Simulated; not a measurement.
# Hg3Se3, PBE: a self-consistent calculation at fixed positions

Program: an electronic-structure code (development build), plane waves with its own PAW datasets. The cell is a known structure type with other elements put in, then strained and with its atoms displaced. It was generated, and needn't be a real material.

## Input

Lengths are in Å, energies in eV and positions fractional. Keys for the starting density, mixing and convergence are left out.

```yaml
crystal:
  lattice:
    - [4.391934, -0.015096, -0.009526]
    - [-2.20904, 3.708322, 0.024865]
    - [-0.02183, 0.053191, 9.609617]
  atoms:
    - { symbol: Hg, position: [0.317134, 0.330067, 0.991476] }
    - { symbol: Hg, position: [0.707818, 0.02657, 0.652522] }
    - { symbol: Hg, position: [0.96555, 0.630686, 0.359536] }
    - { symbol: Se, position: [0.304836, 0.335747, 0.494771] }
    - { symbol: Se, position: [0.727686, 0.026037, 0.178052] }
    - { symbol: Se, position: [0.005762, 0.649541, 0.832311] }
kpoints:
  mp_grid: { grid: [5, 5, 2], shift: [0.0, 0.0, 0.5] }
magnetization:
  spin_polarized: false
scf:
  occupations: { method: fermi_dirac, width: 0.0347 }
  lower_state_search: "off"
hamiltonian:
  pseudopotentials: { kind: paw }
  xc: pbe
basis:
  ecutwfc: 420
```

## Result

- Free energy: -57847.5250 eV per cell, -9641.2542 eV per atom (its zero depends on the PAW datasets)
- Energy extrapolated to zero smearing: -57847.5179 eV per cell
- Valence electrons: 108
- k-points at the start of the run: 25
- Spin: not polarised

Electrons near each atom are the smooth valence density's integral over a sphere (radii in Å: Hg 1.40, Se 1.40). The spheres may overlap, only waves up to 11 Å⁻¹ are summed, and the values aren't ionic charges.

| Atom | Electrons |
|---|---|
| Hg 1 | 18.41 |
| Hg 2 | 18.44 |
| Hg 3 | 18.46 |
| Se 4 | 14.91 |
| Se 5 | 14.79 |
| Se 6 | 14.81 |

Long-wave Fourier components of the smooth valence density, as its integral over the cell times exp(-iG·r), in electrons:

| h k l | d, Å | Re | Im |
|---|---|---|---|
| 0 0 1 | 9.609 | -5.02 | 0.91 |
| 0 0 2 | 4.805 | 5.72 | 4.26 |
| 1 -1 0 | 3.788 | 1.81 | 6.36 |
| 1 0 0 | 3.765 | 10.9 | 4.04 |
| 0 1 0 | 3.700 | -3.99 | -7.10 |
| 1 -1 -1 | 3.536 | 6.31 | 1.67 |
| 1 -1 1 | 3.513 | 3.60 | -2.62 |
| 1 0 1 | 3.508 | -0.56 | -8.18 |
| 1 0 -1 | 3.504 | -5.67 | -4.37 |
| 0 1 1 | 3.466 | -0.82 | -1.47 |
| 0 1 -1 | 3.441 | -0.83 | -4.97 |
| 0 0 3 | 3.203 | 3.65 | 0.42 |
| 1 -1 -2 | 2.989 | -5.00 | 1.80 |
| 1 0 2 | 2.966 | 4.74 | -7.75 |

This state isn't known to be the ground state.
